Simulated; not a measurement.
# BrFeBa2O6, a composed functional: a self-consistent calculation at fixed positions

Program: an electronic-structure code (development build), plane waves with its own PAW datasets. The cell is a crystal's, with a point defect. It was generated, and needn't be a real material.

## Input

Lengths are in Å, energies in eV and positions fractional. Keys for the starting density, mixing and convergence are left out.

```yaml
crystal:
  lattice:
    - [-2.946006, 2.997977, 4.205068]
    - [2.943666, -2.980247, 4.190852]
    - [2.983229, 3.017469, -4.19251]
  atoms:
    - { symbol: Br, position: [0.995132, 0.000626, 0.001037] }
    - { symbol: Fe, position: [0.506549, 0.503385, 0.002533] }
    - { symbol: Ba, position: [0.746203, 0.239834, 0.498719] }
    - { symbol: Ba, position: [0.250786, 0.745136, 0.504431] }
    - { symbol: O, position: [0.251584, 0.230859, 0.477676] }
    - { symbol: O, position: [0.247773, 0.767296, 0.005872] }
    - { symbol: O, position: [0.758431, 0.773054, 0.539756] }
    - { symbol: O, position: [0.767589, 0.235958, 0.979768] }
    - { symbol: O, position: [0.222278, 0.231455, 0.987957] }
    - { symbol: O, position: [0.757278, 0.766738, 0.993096] }
kpoints:
  mp_grid: { grid: [4, 4, 4], shift: [0.0, 0.0, 0.0] }
magnetization:
  spin_polarized: false
scf:
  occupations: { method: tetrahedron }
  lower_state_search: "off"
hamiltonian:
  pseudopotentials: { kind: paw }
  xc: { exchange: { rpbe: 0.75, b88: 0.25 }, correlation: pbe }
basis:
  ecutwfc: 420
```

## Result

- Free energy: -22611.6332 eV per cell, -2261.1633 eV per atom (its zero depends on the PAW datasets)
- Valence electrons: 79
- k-points at the start of the run: 36
- Spin: not polarised

Electrons near each atom are the smooth valence density's integral over a sphere (radii in Å: Br 1.40, Fe 1.40, Ba 1.40, O 0.95). The spheres may overlap, only waves up to 11 Å⁻¹ are summed, and the values aren't ionic charges.

| Atom | Electrons |
|---|---|
| Br 1 | 6.72 |
| Fe 2 | 15.10 |
| Ba 3 | 7.36 |
| Ba 4 | 7.35 |
| O 5 | 5.56 |
| O 6 | 5.56 |
| O 7 | 5.58 |
| O 8 | 5.59 |
| O 9 | 5.57 |
| O 10 | 5.59 |

Long-wave Fourier components of the smooth valence density, as its integral over the cell times exp(-iG·r), in electrons:

| h k l | d, Å | Re | Im |
|---|---|---|---|
| 1 0 0 | 4.899 | -7.21 | 0.68 |
| 0 1 -1 | 4.880 | -7.24 | 0.08 |
| 1 0 -1 | 4.843 | -4.70 | 0.38 |
| 0 1 0 | 4.840 | -5.20 | 0.26 |
| 0 0 1 | 4.248 | 16.6 | 1.55 |
| 1 1 -1 | 4.198 | 16.6 | -2.30 |
| 1 -1 0 | 4.196 | 16.5 | 1.10 |
| 1 -1 1 | 3.007 | 11.6 | 0.99 |
| 1 1 0 | 2.990 | 11.8 | -1.01 |
| 1 1 -2 | 2.982 | 11.7 | -1.18 |
| 2 0 -1 | 2.973 | 11.8 | 0.17 |
| 1 -1 -1 | 2.963 | 12.1 | 0.28 |
| 0 2 -1 | 2.963 | 11.6 | 1.68 |
| 1 0 1 | 2.569 | -9.25 | 0.89 |

This state isn't known to be the ground state.
